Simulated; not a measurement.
# Cr4, PBEsol: a self-consistent calculation at fixed positions

Program: an electronic-structure code (development build), plane waves with its own PAW datasets. The cell is strained, with displaced atoms. It was generated, and needn't be a real material.

## Input

Lengths are in Å, energies in eV and positions fractional. Keys for the starting density, mixing and convergence are left out.

```yaml
crystal:
  lattice:
    - [-1.799794, 1.813322, 3.612256]
    - [1.803134, -1.802977, 3.608754]
    - [1.803701, 1.810386, 0.003421]
  atoms:
    - { symbol: Cr, position: [0.98644, 0.00488, 0.016063] }
    - { symbol: Cr, position: [0.989569, 0.537716, 0.507622] }
    - { symbol: Cr, position: [0.499544, 0.00448, 0.587848] }
    - { symbol: Cr, position: [0.503307, 0.467532, 0.044389] }
kpoints:
  mp_grid: { grid: [4, 4, 7], shift: [0.0, 0.5, 0.5] }
magnetization:
  spin_polarized: false
scf:
  occupations: { method: fermi_dirac }
  lower_state_search: "off"
hamiltonian:
  pseudopotentials: { kind: paw }
  xc: pbesol
basis:
  ecutwfc: 420
```

## Result

- Free energy: -13395.0433 eV per cell, -3348.7608 eV per atom (its zero depends on the PAW datasets)
- Energy extrapolated to zero smearing: -13394.9390 eV per cell
- Valence electrons: 56
- k-points at the start of the run: 56
- Spin: not polarised

Electrons near each atom are the smooth valence density's integral over a sphere (radii in Å: Cr 1.40). The spheres may overlap, only waves up to 11 Å⁻¹ are summed, and the values aren't ionic charges.

| Atom | Electrons |
|---|---|
| Cr 1 | 14.00 |
| Cr 2 | 13.96 |
| Cr 3 | 13.99 |
| Cr 4 | 13.98 |

Long-wave Fourier components of the smooth valence density, as its integral over the cell times exp(-iG·r), in electrons:

| h k l | d, Å | Re | Im |
|---|---|---|---|
| 1 0 0 | 4.171 | -0.06 | 1.90 |
| 0 1 0 | 4.166 | 0.55 | -0.30 |
| 1 1 0 | 3.611 | -0.03 | 4.58 |
| 0 0 1 | 2.555 | 0.89 | 1.65 |
| 1 -1 0 | 2.552 | 0.11 | -3.68 |
| 1 0 1 | 2.183 | -0.75 | -1.87 |
| 0 1 -1 | 2.180 | 1.63 | -7.80 |
| 2 1 0 | 2.178 | 0.04 | 0.44 |
| 0 1 1 | 2.177 | 0.85 | 1.50 |
| 1 2 0 | 2.176 | -0.05 | -5.00 |
| 1 0 -1 | 2.175 | -0.91 | 2.47 |
| 1 1 1 | 2.088 | 26.1 | -6.20 |
| 2 0 0 | 2.086 | 27.2 | 1.81 |
| 1 1 -1 | 2.083 | 25.6 | 6.70 |

This state isn't known to be the ground state.
